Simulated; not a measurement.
# Yb4S6, PBE: a self-consistent calculation at fixed positions

Program: an electronic-structure code (development build), plane waves with its own PAW datasets. The cell is a known structure type with other elements put in, then strained and with its atoms displaced. It was generated, and needn't be a real material.

## Input

Lengths are in Å, energies in eV and positions fractional. Keys for the starting density, mixing and convergence are left out.

```yaml
crystal:
  lattice:
    - [3.862854, 0.014373, 0.111193]
    - [1.90809, -5.973864, -0.05567]
    - [-0.273187, -0.168369, -9.444749]
  atoms:
    - { symbol: Yb, position: [0.009145, 0.996248, 0.00258] }
    - { symbol: Yb, position: [0.008052, 0.999235, 0.50303] }
    - { symbol: Yb, position: [0.756196, 0.501624, 0.749258] }
    - { symbol: Yb, position: [0.257127, 0.497052, 0.25077] }
    - { symbol: S, position: [0.066779, 0.829768, 0.751551] }
    - { symbol: S, position: [0.902646, 0.170129, 0.248139] }
    - { symbol: S, position: [0.355492, 0.28326, 0.93922] }
    - { symbol: S, position: [0.621565, 0.71804, 0.440198] }
    - { symbol: S, position: [0.651924, 0.713631, 0.063006] }
    - { symbol: S, position: [0.357194, 0.282718, 0.561559] }
kpoints:
  mp_grid: { grid: [5, 3, 2], shift: [0.0, 0.0, 0.0] }
magnetization:
  spin_polarized: false
scf:
  occupations: { method: fermi_dirac }
  lower_state_search: "off"
hamiltonian:
  pseudopotentials: { kind: paw }
  xc: pbe
basis:
  ecutwfc: 420
```

## Result

- Free energy: -60608.5598 eV per cell, -6060.8560 eV per atom (its zero depends on the PAW datasets)
- Energy extrapolated to zero smearing: -60608.2096 eV per cell
- Valence electrons: 132
- k-points at the start of the run: 16
- Spin: not polarised

Electrons near each atom are the smooth valence density's integral over a sphere (radii in Å: Yb 1.40, S 1.32). The spheres may overlap, only waves up to 11 Å⁻¹ are summed, and the values aren't ionic charges.

| Atom | Electrons |
|---|---|
| Yb 1 | 22.18 |
| Yb 2 | 22.19 |
| Yb 3 | 21.91 |
| Yb 4 | 21.91 |
| S 5 | 5.44 |
| S 6 | 5.43 |
| S 7 | 5.35 |
| S 8 | 5.34 |
| S 9 | 5.37 |
| S 10 | 5.34 |

Long-wave Fourier components of the smooth valence density, as the integral over the cell of the density times exp(-iG·r), in electrons:

| h k l | d, Å | Re | Im |
|---|---|---|---|
| 0 0 1 | 9.428 | -0.13 | 0.05 |
| 0 1 0 | 5.978 | 0.76 | 0.41 |
| 0 1 1 | 5.133 | -1.84 | 0.39 |
| 0 1 -1 | 4.968 | 2.03 | 0.23 |
| 0 0 2 | 4.714 | 3.83 | -1.58 |
| 0 1 2 | 3.768 | 67.7 | -0.57 |
| 1 0 0 | 3.678 | 33.3 | -1.60 |
| 1 1 0 | 3.665 | 33.0 | -1.07 |
| 0 1 -2 | 3.638 | 66.9 | 1.84 |
| 1 0 -1 | 3.506 | 28.8 | -1.70 |
| 1 1 -1 | 3.467 | -28.3 | 2.25 |
| 1 1 1 | 3.367 | 27.3 | -1.17 |
| 1 0 1 | 3.353 | -27.4 | 2.12 |
| 0 0 3 | 3.143 | 0.19 | 0.13 |

This state isn't known to be the ground state.
